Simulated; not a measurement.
# B2Na2P4K4, a composed functional: a self-consistent calculation at fixed positions

Program: an electronic-structure code (development build), plane waves with its own PAW datasets. The cell is a known structure type with other elements put in, at an estimated volume, with no exact symmetry. It was generated, and needn't be a real material.

## Input

Lengths are in Å, energies in eV and positions fractional. Keys for the starting density, mixing and convergence are left out.

```yaml
crystal:
  lattice:
    - [0.01590213, 4.92182317, 0.03365475]
    - [6.20752781, -2.44094918, -0.00652578]
    - [-0.07216815, 2.3909433, -10.24236518]
  atoms:
    - { symbol: B, position: [0.509853, 0.989722, 0.995858] }
    - { symbol: Na, position: [0.315146, 0.456229, 0.854606] }
    - { symbol: Na, position: [0.71401, 0.542641, 0.125266] }
    - { symbol: P, position: [0.438678, 0.306997, 0.374386] }
    - { symbol: P, position: [0.546375, 0.701124, 0.628377] }
    - { symbol: K, position: [0.020606, 0.849572, 0.820764] }
    - { symbol: K, position: [0.956458, 0.134377, 0.18605] }
    - { symbol: B, position: [0.512379, 0.488721, 0.487002] }
    - { symbol: P, position: [0.330794, 0.767962, 0.079828] }
    - { symbol: P, position: [0.662554, 0.22618, 0.919584] }
    - { symbol: K, position: [0.145882, 0.762638, 0.409967] }
    - { symbol: K, position: [0.853357, 0.249586, 0.581644] }
kpoints:
  mp_grid: { grid: [4, 3, 2], shift: [0.5, 0.5, 0.0] }
magnetization:
  spin_polarized: false
scf:
  occupations: { method: fermi_dirac, width: 0.0126 }
  lower_state_search: "off"
hamiltonian:
  pseudopotentials: { kind: paw }
  xc:
    exchange: { pbe: { weight: 1.0, kappa: 0.632, mu: 0.1465 } }
    correlation: pbe
basis:
  ecutwfc: 420
```

## Result

- Free energy: -12298.5676 eV per cell, -1024.8806 eV per atom (its zero depends on the PAW datasets)
- Energy extrapolated to zero smearing: -12298.5676 eV per cell
- Valence electrons: 80
- k-points at the start of the run: 12
- Spin: not polarised

Electrons near each atom are the smooth valence density's integral over a sphere (radii in Å: B 1.15, Na 1.40, P 1.39, K 1.40). The spheres may overlap, only waves up to 11 Å⁻¹ are summed, and the values aren't ionic charges.

| Atom | Electrons |
|---|---|
| B 1 | 3.43 |
| Na 2 | 8.31 |
| Na 3 | 8.31 |
| P 4 | 4.91 |
| P 5 | 4.49 |
| K 6 | 7.84 |
| K 7 | 7.83 |
| B 8 | 3.12 |
| P 9 | 4.90 |
| P 10 | 4.84 |
| K 11 | 7.84 |
| K 12 | 7.85 |

Long-wave Fourier components of the smooth valence density, as its integral over the cell times exp(-iG·r), in electrons:

| h k l | d, Å | Re | Im |
|---|---|---|---|
| 0 0 1 | 10.258 | 5.54 | 0.17 |
| 0 1 0 | 6.215 | -7.30 | 0.53 |
| 0 1 -1 | 5.338 | 1.71 | 2.15 |
| 0 1 1 | 5.294 | -0.74 | -0.02 |
| 0 0 2 | 5.129 | 3.79 | 0.92 |
| 1 0 0 | 4.491 | 2.29 | 1.30 |
| 1 -1 0 | 4.466 | 2.12 | -0.84 |
| 1 0 1 | 4.460 | 0.12 | -0.09 |
| 1 -1 1 | 4.448 | -1.32 | 0.35 |
| 0 1 -2 | 3.974 | 1.08 | -0.39 |
| 0 1 2 | 3.938 | -6.27 | 0.11 |
| 1 0 -1 | 3.837 | -7.01 | 2.40 |
| 1 -1 -1 | 3.814 | 10.2 | -1.67 |
| 1 -1 2 | 3.781 | -2.89 | 0.15 |

This state isn't known to be the ground state.
